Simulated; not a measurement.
# K2LaAlF6, r2SCAN with spin-orbit coupling: a self-consistent calculation at fixed positions

Program: an electronic-structure code (development build), plane waves with its own PAW datasets. The cell is a known structure type with other elements put in, then strained and with its atoms displaced. It was generated, and needn't be a real material.

## Input

Lengths are in Å, energies in eV and positions fractional. Keys for the starting density, mixing and convergence are left out.

```yaml
crystal:
  lattice:
    - [0.054098, 4.166374, 4.136791]
    - [4.111648, 0.066514, 4.124375]
    - [4.10594, 4.148249, 0.072223]
  atoms:
    - { symbol: K, position: [0.254822, 0.256194, 0.247422] }
    - { symbol: K, position: [0.747491, 0.743871, 0.755773] }
    - { symbol: La, position: [0.487062, 0.511167, 0.50701] }
    - { symbol: Al, position: [0.01831, 0.986305, 0.010388] }
    - { symbol: F, position: [0.774413, 0.22023, 0.236681] }
    - { symbol: F, position: [0.249997, 0.766189, 0.222888] }
    - { symbol: F, position: [0.225963, 0.764873, 0.757841] }
    - { symbol: F, position: [0.773004, 0.221712, 0.773125] }
    - { symbol: F, position: [0.222436, 0.217579, 0.777279] }
    - { symbol: F, position: [0.761011, 0.774592, 0.233153] }
kpoints:
  mp_grid: { grid: [4, 4, 4], shift: [0.0, 0.5, 0.5] }
magnetization:
  noncollinear: true
  spin_orbit: true
scf:
  occupations: { method: fermi_dirac }
hamiltonian:
  pseudopotentials: { kind: paw_fr }
  xc: r2scan
basis:
  ecutwfc: 500
```

## Result

- Free energy: -14742.5117 eV per cell, -1474.2512 eV per atom (its zero depends on the PAW datasets)
- Energy extrapolated to zero smearing: -14742.3921 eV per cell
- Valence electrons: 74
- k-points at the start of the run: 32
- Spin: spinor wavefunctions, with every site's spin moment under 0.01 μB

Electrons near each atom are the smooth valence density's integral over a sphere (radii in Å: K 1.40, La 1.40, Al 1.40, F 0.96). The spheres may overlap, only waves up to 11 Å⁻¹ are summed, and the values aren't ionic charges.

| Atom | Electrons |
|---|---|
| K 1 | 7.91 |
| K 2 | 7.91 |
| La 3 | 8.74 |
| Al 4 | 3.66 |
| F 5 | 6.81 |
| F 6 | 6.85 |
| F 7 | 6.85 |
| F 8 | 6.79 |
| F 9 | 6.83 |
| F 10 | 6.81 |

Long-wave Fourier components of the smooth valence density, as its integral over the cell times exp(-iG·r), in electrons:

| h k l | d, Å | Re | Im |
|---|---|---|---|
| 1 1 1 | 4.808 | -1.38 | 0.21 |
| 1 0 0 | 4.724 | -1.60 | -0.66 |
| 0 1 0 | 4.706 | -0.40 | 0.76 |
| 0 0 1 | 4.697 | -0.71 | 0.22 |
| 1 0 1 | 4.123 | 7.22 | 1.42 |
| 1 1 0 | 4.093 | 7.45 | -0.61 |
| 0 1 1 | 4.081 | 7.21 | -0.84 |
| 2 1 1 | 2.935 | 3.85 | 0.54 |
| 1 1 2 | 2.917 | 3.65 | -1.28 |
| 1 2 1 | 2.911 | 4.08 | -2.26 |
| 1 -1 0 | 2.884 | 3.79 | 2.40 |
| 0 1 -1 | 2.876 | 4.01 | -0.49 |
| 1 0 -1 | 2.869 | 3.54 | -1.09 |
| 2 1 2 | 2.508 | -5.05 | 0.21 |

A later search on this cell and these settings reached a state 9.8 meV per atom lower, so the state above isn't the ground state.
